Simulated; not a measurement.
# Cu6As2S8, a composed functional: a self-consistent calculation at fixed positions

Program: an electronic-structure code (development build), plane waves with its own PAW datasets. The cell is strained, with displaced atoms. It was generated, and needn't be a real material.

## Input

Lengths are in Å, energies in eV and positions fractional. Keys for the starting density, mixing and convergence are left out.

```yaml
crystal:
  lattice:
    - [7.502199, -0.102781, 0.062045]
    - [-0.089301, 6.4338, 0.019494]
    - [0.051493, 0.01862, 6.055113]
  atoms:
    - { symbol: Cu, position: [0.013196, 0.152566, 0.503535] }
    - { symbol: Cu, position: [0.492931, 0.846128, 0.975523] }
    - { symbol: Cu, position: [0.230927, 0.345695, 0.017357] }
    - { symbol: Cu, position: [0.261994, 0.685755, 0.500025] }
    - { symbol: Cu, position: [0.761917, 0.342756, 0.996235] }
    - { symbol: Cu, position: [0.757258, 0.674891, 0.53607] }
    - { symbol: As, position: [0.992936, 0.853581, 0.996324] }
    - { symbol: As, position: [0.504802, 0.17452, 0.471774] }
    - { symbol: S, position: [0.010176, 0.831185, 0.336517] }
    - { symbol: S, position: [0.47359, 0.187212, 0.891713] }
    - { symbol: S, position: [0.996741, 0.127335, 0.894238] }
    - { symbol: S, position: [0.504632, 0.837573, 0.384534] }
    - { symbol: S, position: [0.262478, 0.320067, 0.36923] }
    - { symbol: S, position: [0.236799, 0.670054, 0.891422] }
    - { symbol: S, position: [0.74373, 0.34021, 0.352348] }
    - { symbol: S, position: [0.760144, 0.680993, 0.87327] }
kpoints:
  mp_grid: { grid: [3, 3, 3], shift: [0.5, 0.5, 0.5] }
magnetization:
  spin_polarized: false
scf:
  occupations: { method: methfessel_paxton, width: 0.0291 }
  lower_state_search: "off"
hamiltonian:
  pseudopotentials: { kind: paw }
  xc: { exchange: r2scan, correlation: pbe }
basis:
  ecutwfc: 500
```

## Result

- Free energy: -56760.8186 eV per cell, -3547.5512 eV per atom (its zero depends on the PAW datasets)
- Energy extrapolated to zero smearing: -56760.8186 eV per cell
- Valence electrons: 192
- k-points at the start of the run: 14
- Spin: not polarised

Electrons near each atom are the smooth valence density's integral over a sphere (radii in Å: Cu 1.40, As 1.40, S 1.32). The spheres may overlap, only waves up to 11 Å⁻¹ are summed, and the values aren't ionic charges.

| Atom | Electrons |
|---|---|
| Cu 1 | 18.57 |
| Cu 2 | 18.66 |
| Cu 3 | 18.97 |
| Cu 4 | 18.70 |
| Cu 5 | 18.75 |
| Cu 6 | 18.81 |
| As 7 | 15.18 |
| As 8 | 14.37 |
| S 9 | 5.67 |
| S 10 | 5.40 |
| S 11 | 6.01 |
| S 12 | 5.54 |
| S 13 | 5.62 |
| S 14 | 5.52 |
| S 15 | 5.56 |
| S 16 | 5.73 |

Long-wave Fourier components of the smooth valence density, as its integral over the cell times exp(-iG·r), in electrons:

| h k l | d, Å | Re | Im |
|---|---|---|---|
| 1 0 0 | 7.499 | 3.06 | -2.11 |
| 0 1 0 | 6.432 | 0.82 | 2.16 |
| 0 0 1 | 6.054 | 2.79 | 1.29 |
| 1 -1 0 | 4.950 | 2.23 | 5.98 |
| 1 1 0 | 4.817 | 0.61 | -10.2 |
| 1 0 1 | 4.750 | -9.04 | 1.13 |
| 1 0 -1 | 4.672 | 2.13 | 0.85 |
| 0 1 1 | 4.423 | -11.5 | -9.62 |
| 0 1 -1 | 4.394 | 6.81 | -9.87 |
| 1 -1 1 | 3.844 | -8.70 | 5.65 |
| 1 -1 -1 | 3.821 | -6.40 | 1.11 |
| 1 1 1 | 3.799 | -0.15 | -2.22 |
| 2 0 0 | 3.750 | -9.05 | 2.33 |
| 1 1 -1 | 3.741 | -12.5 | 2.45 |

This state isn't known to be the ground state.
